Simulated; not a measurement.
# BaS, BLYP: a self-consistent calculation at fixed positions

Program: an electronic-structure code (development build), plane waves with its own PAW datasets. The cell is a known structure type with other elements put in, at an estimated volume. It was generated, and needn't be a real material.

## Input

Lengths are in Å, energies in eV and positions fractional. Keys for the starting density, mixing and convergence are left out.

```yaml
crystal:
  lattice:
    - [0.0, 3.259152, 3.259152]
    - [3.259152, 0.0, 3.259152]
    - [3.259152, 3.259152, 0.0]
  atoms:
    - { symbol: Ba, position: [0.0, 0.0, 0.0] }
    - { symbol: S, position: [0.5, 0.5, 0.5] }
kpoints:
  mp_grid: { grid: [5, 5, 5], shift: [0.0, 0.0, 0.0] }
magnetization:
  spin_polarized: false
scf:
  occupations: { method: fermi_dirac }
  lower_state_search: "off"
hamiltonian:
  pseudopotentials: { kind: paw }
  xc: blyp
basis:
  ecutwfc: 420
```

## Result

- Free energy: -6879.4323 eV per cell, -3439.7161 eV per atom (its zero depends on the PAW datasets)
- Energy extrapolated to zero smearing: -6879.4323 eV per cell
- Valence electrons: 16
- k-points at the start of the run: 10
- Spin: not polarised

Electrons near each atom are the smooth valence density's integral over a sphere (radii in Å: Ba 1.40, S 1.32). The spheres may overlap, only waves up to 11 Å⁻¹ are summed, and the values aren't ionic charges.

| Atom | Electrons |
|---|---|
| Ba 1 | 7.33 |
| S 2 | 5.32 |

Long-wave Fourier components of the smooth valence density, as its integral over the cell times exp(-iG·r), in electrons:

| h k l | d, Å | Re | Im |
|---|---|---|---|
| 0 1 0 | 3.763 | 1.07 | 0.00 |
| 1 0 0 | 3.763 | 1.07 | 0.00 |
| 0 0 1 | 3.763 | 1.07 | 0.00 |
| 1 1 1 | 3.763 | 1.07 | 0.00 |
| 0 1 1 | 3.259 | 7.12 | 0.00 |
| 1 0 1 | 3.259 | 7.12 | 0.00 |
| 1 1 0 | 3.259 | 7.12 | 0.00 |
| 0 1 -1 | 2.305 | 3.14 | 0.00 |
| 1 0 -1 | 2.305 | 3.14 | 0.00 |
| 1 -1 0 | 2.305 | 3.14 | 0.00 |
| 1 1 2 | 2.305 | 3.14 | 0.00 |
| 1 2 1 | 2.305 | 3.14 | 0.00 |
| 2 1 1 | 2.305 | 3.14 | 0.00 |
| 0 2 1 | 1.965 | 0.23 | 0.00 |

This state isn't known to be the ground state.
